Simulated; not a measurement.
# Cs2La2Zn2Te6, LDA: a self-consistent calculation at fixed positions

Program: an electronic-structure code (development build), plane waves with its own PAW datasets. The cell is a slab in vacuum. It was generated, and needn't be a real material.

## Input

Lengths are in Å, energies in eV and positions fractional. Keys for the starting density, mixing and convergence are left out.

```yaml
crystal:
  lattice:
    - [8.595685, 0.0, 0.0]
    - [0.407538, 12.182138, 0.0]
    - [0.0, 0.0, 12.588908]
  atoms:
    - { symbol: Cs, position: [0.5215, 0.735826, 0.025204] }
    - { symbol: Cs, position: [0.413419, 0.243919, 0.1984] }
    - { symbol: La, position: [0.888554, 0.998011, 0.284575] }
    - { symbol: La, position: [0.912305, 0.505314, 0.314947] }
    - { symbol: Zn, position: [0.01657, 0.769894, 0.106872] }
    - { symbol: Zn, position: [0.846333, 0.244567, 0.074772] }
    - { symbol: Te, position: [0.228219, 0.924012, 0.186632] }
    - { symbol: Te, position: [0.734166, 0.432531, 0.073182] }
    - { symbol: Te, position: [0.665216, 0.037634, 0.064322] }
    - { symbol: Te, position: [0.202749, 0.56654, 0.136691] }
    - { symbol: Te, position: [0.791032, 0.753603, 0.28061] }
    - { symbol: Te, position: [0.005264, 0.26144, 0.34257] }
kpoints:
  mp_grid: { grid: [2, 2, 1], shift: [0.0, 0.5, 0.0] }
magnetization:
  spin_polarized: false
scf:
  occupations: { method: fermi_dirac }
  lower_state_search: "off"
hamiltonian:
  pseudopotentials: { kind: paw }
  xc: lda
basis:
  ecutwfc: 420
```

## Result

- Free energy: -70621.1169 eV per cell, -5885.0931 eV per atom (its zero depends on the PAW datasets)
- Energy extrapolated to zero smearing: -70621.0901 eV per cell
- Valence electrons: 160
- k-points at the start of the run: 2
- Spin: not polarised

Electrons near each atom are the smooth valence density's integral over a sphere (radii in Å: Cs 1.40, La 1.40, Zn 1.40, Te 1.40). The spheres may overlap, only waves up to 11 Å⁻¹ are summed, and the values aren't ionic charges.

| Atom | Electrons |
|---|---|
| Cs 1 | 6.66 |
| Cs 2 | 6.66 |
| La 3 | 8.08 |
| La 4 | 8.10 |
| Zn 5 | 10.87 |
| Zn 6 | 10.98 |
| Te 7 | 14.04 |
| Te 8 | 14.12 |
| Te 9 | 14.03 |
| Te 10 | 14.02 |
| Te 11 | 14.15 |
| Te 12 | 14.12 |

Long-wave Fourier components of the smooth valence density, as the integral over the cell of the density times exp(-iG·r), in electrons:

| h k l | d, Å | Re | Im |
|---|---|---|---|
| 0 0 1 | 12.589 | 57.3 | -108 |
| 0 1 0 | 12.182 | 1.24 | 3.69 |
| 0 1 1 | 8.754 | 5.89 | 4.07 |
| 0 1 -1 | 8.754 | -5.10 | 9.58 |
| 1 0 0 | 8.591 | 34.9 | 28.5 |
| 1 1 0 | 7.134 | 4.39 | -1.58 |
| 1 0 1 | 7.096 | -1.56 | -21.9 |
| 1 0 -1 | 7.096 | -22.6 | 44.9 |
| 1 -1 0 | 6.913 | -19.7 | 2.11 |
| 0 0 2 | 6.295 | -15.9 | -43.3 |
| 1 1 1 | 6.207 | 21.7 | 14.5 |
| 1 1 -1 | 6.207 | 18.7 | 9.50 |
| 0 2 0 | 6.091 | -6.87 | 7.82 |
| 1 -1 1 | 6.059 | -31.6 | -0.78 |

This state isn't known to be the ground state.
